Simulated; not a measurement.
# Co2, LDA: a self-consistent calculation at fixed positions

Program: an electronic-structure code (development build), plane waves with its own PAW datasets. The cell is a known structure type with other elements put in, at an estimated volume. It was generated, and needn't be a real material.

## Input

Lengths are in Å, energies in eV and positions fractional. Keys for the starting density, mixing and convergence are left out.

```yaml
crystal:
  lattice:
    - [2.51914847, 0.0, 0.0]
    - [0.0, 2.51914847, 0.0]
    - [0.0, 0.0, 3.56261394]
  atoms:
    - { symbol: Co, position: [0.0, 0.0, 0.0], spin: 2.55, spin_axis: [0.0, 0.0, 1.0] }
    - { symbol: Co, position: [0.5, 0.5, 0.5], spin: 2.55, spin_axis: [1.0, 0.0, 0.0] }
kpoints:
  mp_grid: { grid: [7, 7, 5], shift: [0.5, 0.5, 0.5] }
magnetization:
  noncollinear: true
  spin_orbit: false
scf:
  occupations: { method: gaussian, width: 0.0618 }
hamiltonian:
  pseudopotentials: { kind: paw }
  xc: lda
basis:
  ecutwfc: 420
```

## Result

The moments were held by a constraint that the input above leaves out: spin_locking {"lock_directions": true}.

- Free energy: -10124.9874 eV per cell, -5062.4937 eV per atom (its zero depends on the PAW datasets)
- Energy extrapolated to zero smearing: -10124.9826 eV per cell
- Valence electrons: 34
- k-points at the start of the run: 30
- Spin: spinor wavefunctions
- Total spin moment of the cell: about (1.4, 0.0, 1.4) μB

Electrons near each atom are the smooth valence density's integral over a sphere (radii in Å: Co 1.39). The spheres may overlap, only waves up to 11 Å⁻¹ are summed, and the values aren't ionic charges. The spin moments are the program's own, under a smooth weight round each atom that overlaps its neighbours', so an atom can show some of a neighbour's spin and they needn't add up to the total.

| Atom | Electrons | Spin moment (x, y, z), μB |
|---|---|---|
| Co 1 | 16.93 | 0.01, 0.00, 1.36 |
| Co 2 | 16.93 | 1.36, 0.00, 0.01 |

Long-wave Fourier components of the smooth valence density, as its integral over the cell times exp(-iG·r), in electrons:

| h k l | d, Å | Re | Im |
|---|---|---|---|
| 0 1 1 | 2.057 | 19.5 | 0.00 |
| 0 1 -1 | 2.057 | 19.5 | 0.00 |
| 1 0 1 | 2.057 | 19.5 | 0.00 |
| 1 0 -1 | 2.057 | 19.5 | 0.00 |
| 0 0 2 | 1.781 | 17.1 | 0.00 |
| 1 1 0 | 1.781 | 17.1 | 0.00 |
| 1 -1 0 | 1.781 | 17.1 | 0.00 |
| 1 1 2 | 1.260 | 11.0 | 0.00 |
| 1 1 -2 | 1.260 | 11.0 | 0.00 |
| 1 -1 2 | 1.260 | 11.0 | 0.00 |
| 1 -1 -2 | 1.260 | 11.0 | 0.00 |
| 0 2 0 | 1.260 | 11.0 | 0.00 |
| 2 0 0 | 1.260 | 11.0 | 0.00 |
| 0 1 3 | 1.074 | 8.15 | 0.00 |
